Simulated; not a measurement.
# Tl2Fe4O4, PBE with on-site exact exchange: a self-consistent calculation at fixed positions

Program: an electronic-structure code (development build), plane waves with its own PAW datasets. The cell is a known structure type with other elements put in, at an estimated volume. It was generated, and needn't be a real material.

## Input

Lengths are in Å, energies in eV and positions fractional. Keys for the starting density, mixing and convergence are left out.

```yaml
crystal:
  lattice:
    - [0.0, 5.98881482, 0.0]
    - [5.46731625, 0.0, 0.0]
    - [2.73365812, 2.99440691, -4.43520622]
  atoms:
    - { symbol: Tl, position: [0.359, 0.109, 0.782] }
    - { symbol: Tl, position: [0.641, 0.891, 0.218] }
    - { symbol: Fe, position: [0.5, 0.5, 0.0], spin: 4.0 }
    - { symbol: Fe, position: [0.0, 0.5, 0.0], spin: 4.0 }
    - { symbol: O, position: [0.834, 0.298, 0.404] }
    - { symbol: O, position: [0.262, 0.298, 0.404] }
    - { symbol: O, position: [0.166, 0.702, 0.596] }
    - { symbol: O, position: [0.738, 0.702, 0.596] }
    - { symbol: Fe, position: [0.0, 0.0, 0.5], spin: -4.0 }
    - { symbol: Fe, position: [0.0, 0.5, 0.5], spin: -4.0 }
kpoints:
  mp_grid: { grid: [4, 4, 4], shift: [0.0, 0.0, 0.5] }
magnetization:
  spin_polarized: true
scf:
  occupations: { method: cold, width: 0.2882 }
hamiltonian:
  pseudopotentials: { kind: paw }
  xc: pbe
  hubbard:
    projectors: all-electron-ortho-atomic
    sites: [{ species: Fe, l: d, exx: { coeff: 0.34 } }]
basis:
  ecutwfc: 420
```

## Result

- Free energy: -43035.0525 eV per cell, -4303.5053 eV per atom (its zero depends on the PAW datasets)
- Energy extrapolated to zero smearing: -43035.0495 eV per cell
- Valence electrons: 114
- k-points at the start of the run: 32 (the crystal's symmetry wasn't imposed)
- Spin: collinear
- Total spin moment of the cell: about -1.7 μB

Electrons near each atom are the smooth valence density's integral over a sphere (radii in Å: Tl 1.40, Fe 1.40, O 0.95). The spheres may overlap, only waves up to 11 Å⁻¹ are summed, and the values aren't ionic charges. The spin moments are the program's own, from other spheres that don't overlap.

| Atom | Electrons | Spin moment, μB |
|---|---|---|
| Tl 1 | 11.27 | -0.01 |
| Tl 2 | 11.27 | -0.01 |
| Fe 3 | 16.01 | 2.89 |
| Fe 4 | 16.01 | 2.89 |
| O 5 | 5.85 | -0.08 |
| O 6 | 5.85 | -0.08 |
| O 7 | 5.85 | -0.08 |
| O 8 | 5.85 | -0.08 |
| Fe 9 | 16.14 | -3.37 |
| Fe 10 | 16.14 | -3.37 |

Long-wave Fourier components of the smooth valence density, as its integral over the cell times exp(-iG·r), in electrons:

| h k l | d, Å | Re | Im |
|---|---|---|---|
| 1 0 0 | 4.963 | 19.5 | 0.00 |
| 1 0 1 | 4.963 | -19.5 | 0.00 |
| 0 1 0 | 4.654 | -18.4 | 0.00 |
| 0 1 1 | 4.654 | -18.4 | 0.00 |
| 0 0 1 | 4.435 | -13.3 | 0.00 |
| 2 0 1 | 2.994 | 2.20 | 0.00 |
| 1 1 0 | 2.986 | -15.7 | 0.00 |
| 1 -1 -1 | 2.986 | -15.7 | 0.00 |
| 1 -1 1 | 2.986 | 15.7 | 0.00 |
| 1 1 2 | 2.986 | 15.7 | 0.00 |
| 0 2 1 | 2.734 | 29.2 | 0.00 |
| 1 0 -1 | 2.651 | -33.8 | 0.00 |
| 1 0 2 | 2.651 | 33.8 | 0.00 |
| 0 1 -1 | 2.601 | -13.4 | 0.00 |

This state isn't known to be the ground state.
